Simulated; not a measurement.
# Mn2Ba2Ge2, HSE06: a self-consistent calculation at fixed positions

Program: an electronic-structure code (development build), plane waves with its own PAW datasets. The cell matches entry 1539729 of the Crystallography Open Database, at 1.036 times its volume per atom.

## Input

Lengths are in Å, energies in eV and positions fractional. Keys for the starting density, mixing and convergence are left out.

```yaml
crystal:
  lattice:
    - [4.57446295, 0.0, 0.0]
    - [0.0, 4.57446295, 0.0]
    - [0.0, 0.0, 7.99913829]
  atoms:
    - { symbol: Mn, position: [0.0, 0.0, 0.0], spin: 4.5 }
    - { symbol: Mn, position: [0.5, 0.5, 0.0], spin: 4.5 }
    - { symbol: Ba, position: [0.0, 0.5, 0.168] }
    - { symbol: Ba, position: [0.5, 0.0, 0.832] }
    - { symbol: Ge, position: [0.0, 0.5, 0.688] }
    - { symbol: Ge, position: [0.5, 0.0, 0.312] }
kpoints:
  mp_grid: { grid: [2, 2, 1], shift: [0, 0, 0] }
magnetization:
  spin_polarized: true
scf:
  occupations: { method: fermi_dirac }
hamiltonian:
  pseudopotentials: { kind: paw }
  xc: hse06
basis:
  ecutwfc: 420
```

## Result

The hybrid ran on the mesh above. Its free energy and density were then corrected to a 4×4×3 mesh, by adding the change that a PBE run showed between the two meshes.

- Free energy: -28288.8045 eV per cell, -4714.8007 eV per atom (its zero depends on the PAW datasets)
- Valence electrons: 78
- k-points at the start of the run: 3
- Spin: collinear
- Total spin moment of the cell: about 10.1 μB

Electrons near each atom are the smooth valence density's integral over a sphere (radii in Å: Mn 1.40, Ba 1.40, Ge 1.40). The spheres may overlap, only waves up to 11 Å⁻¹ are summed, and the values aren't ionic charges. The spin moments are the program's own, from other spheres that don't overlap.

| Atom | Electrons | Spin moment, μB |
|---|---|---|
| Mn 1 | 14.31 | 4.09 |
| Mn 2 | 14.31 | 4.09 |
| Ba 3 | 7.68 | 0.08 |
| Ba 4 | 7.68 | 0.08 |
| Ge 5 | 12.50 | 0.28 |
| Ge 6 | 12.50 | 0.28 |

Long-wave Fourier components of the smooth valence density, as its integral over the cell times exp(-iG·r), in electrons:

| h k l | d, Å | Re | Im |
|---|---|---|---|
| 0 0 1 | 7.999 | 26.5 | 0.00 |
| 0 0 2 | 4.000 | 2.72 | 0.00 |
| 0 1 1 | 3.971 | 0.00 | -11.6 |
| 0 1 -1 | 3.971 | 0.00 | 11.6 |
| 1 0 1 | 3.971 | 0.00 | 11.6 |
| 1 0 -1 | 3.971 | 0.00 | -11.6 |
| 1 1 0 | 3.235 | -6.04 | 0.00 |
| 1 -1 0 | 3.235 | -6.04 | 0.00 |
| 0 1 2 | 3.011 | 0.00 | 19.3 |
| 0 1 -2 | 3.011 | 0.00 | -19.3 |
| 1 0 2 | 3.011 | 0.00 | -19.3 |
| 1 0 -2 | 3.011 | 0.00 | 19.3 |
| 1 1 1 | 2.999 | 24.5 | 0.00 |
| 1 1 -1 | 2.999 | 24.5 | 0.00 |

This state isn't known to be the ground state.
